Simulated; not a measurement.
# Pd4Y2Ge2, a composed functional +U: a self-consistent calculation at fixed positions

Program: an electronic-structure code (development build), plane waves with its own PAW datasets. The cell is a known structure type with other elements put in, at an estimated volume. It was generated, and needn't be a real material.

## Input

Lengths are in Å, energies in eV and positions fractional. Keys for the starting density, mixing and convergence are left out.

```yaml
crystal:
  lattice:
    - [2.224662, 3.853225, 0.0]
    - [-2.224662, 3.853225, 0.0]
    - [0.0, 0.0, 8.843934]
  atoms:
    - { symbol: Pd, position: [0.3333, 0.3334, 0.5775] }
    - { symbol: Pd, position: [0.6666, 0.6667, 0.0775] }
    - { symbol: Pd, position: [0.3333, 0.3334, 0.9225] }
    - { symbol: Pd, position: [0.6667, 0.6667, 0.4225] }
    - { symbol: "Y", position: [0.3333, 0.3334, 0.25] }
    - { symbol: "Y", position: [0.6666, 0.6667, 0.75] }
    - { symbol: Ge, position: [0.0, 0.0, 0.0] }
    - { symbol: Ge, position: [0.0, 0.0, 0.5] }
kpoints:
  mp_grid: { grid: [5, 5, 2], shift: [0.0, 0.0, 0.5] }
magnetization:
  spin_polarized: false
scf:
  occupations: { method: fermi_dirac, width: 0.0404 }
  lower_state_search: "off"
hamiltonian:
  pseudopotentials: { kind: paw }
  xc: { exchange: rpbe, correlation: lda }
  hubbard: { projectors: atomic, sites: [{ species: Pd, l: d, u_eff: 1.94 }] }
basis:
  ecutwfc: 420
```

## Result

- Free energy: -44605.3314 eV per cell, -5575.6664 eV per atom (its zero depends on the PAW datasets)
- Energy extrapolated to zero smearing: -44605.3091 eV per cell
- Valence electrons: 122
- k-points at the start of the run: 25
- Spin: not polarised

Electrons near each atom are the smooth valence density's integral over a sphere (radii in Å: Pd 1.40, Y 1.40, Ge 1.40). The spheres may overlap, only waves up to 11 Å⁻¹ are summed, and the values aren't ionic charges.

| Atom | Electrons |
|---|---|
| Pd 1 | 17.49 |
| Pd 2 | 17.49 |
| Pd 3 | 17.49 |
| Pd 4 | 17.49 |
| Y 5 | 8.88 |
| Y 6 | 8.88 |
| Ge 7 | 12.95 |
| Ge 8 | 12.95 |

Eigenvalues of the Hubbard occupation matrices (for one spin):

- Pd 1 4d: 0.97 0.97 0.97 0.98 0.98
- Pd 2 4d: 0.97 0.97 0.97 0.98 0.98
- Pd 3 4d: 0.97 0.97 0.97 0.98 0.98
- Pd 4 4d: 0.97 0.97 0.97 0.98 0.98

Long-wave Fourier components of the smooth valence density, as the integral over the cell of the density times exp(-iG·r), in electrons:

| h k l | d, Å | Re | Im |
|---|---|---|---|
| 0 0 2 | 4.422 | 41.1 | 0.00 |
| 0 1 0 | 3.853 | -12.3 | 0.01 |
| 1 0 0 | 3.853 | -12.3 | -0.01 |
| 1 1 0 | 3.853 | -12.3 | 0.00 |
| 0 1 1 | 3.533 | 10.6 | 0.00 |
| 0 1 -1 | 3.533 | -10.6 | 0.00 |
| 1 0 1 | 3.533 | 10.6 | 0.00 |
| 1 0 -1 | 3.533 | -10.6 | 0.00 |
| 1 1 1 | 3.533 | -10.6 | 0.00 |
| 1 1 -1 | 3.533 | 10.6 | -0.01 |
| 0 1 2 | 2.905 | 11.2 | 0.00 |
| 0 1 -2 | 2.905 | 11.2 | 0.00 |
| 1 0 2 | 2.905 | 11.2 | 0.00 |
| 1 0 -2 | 2.905 | 11.2 | -0.01 |

This state isn't known to be the ground state.
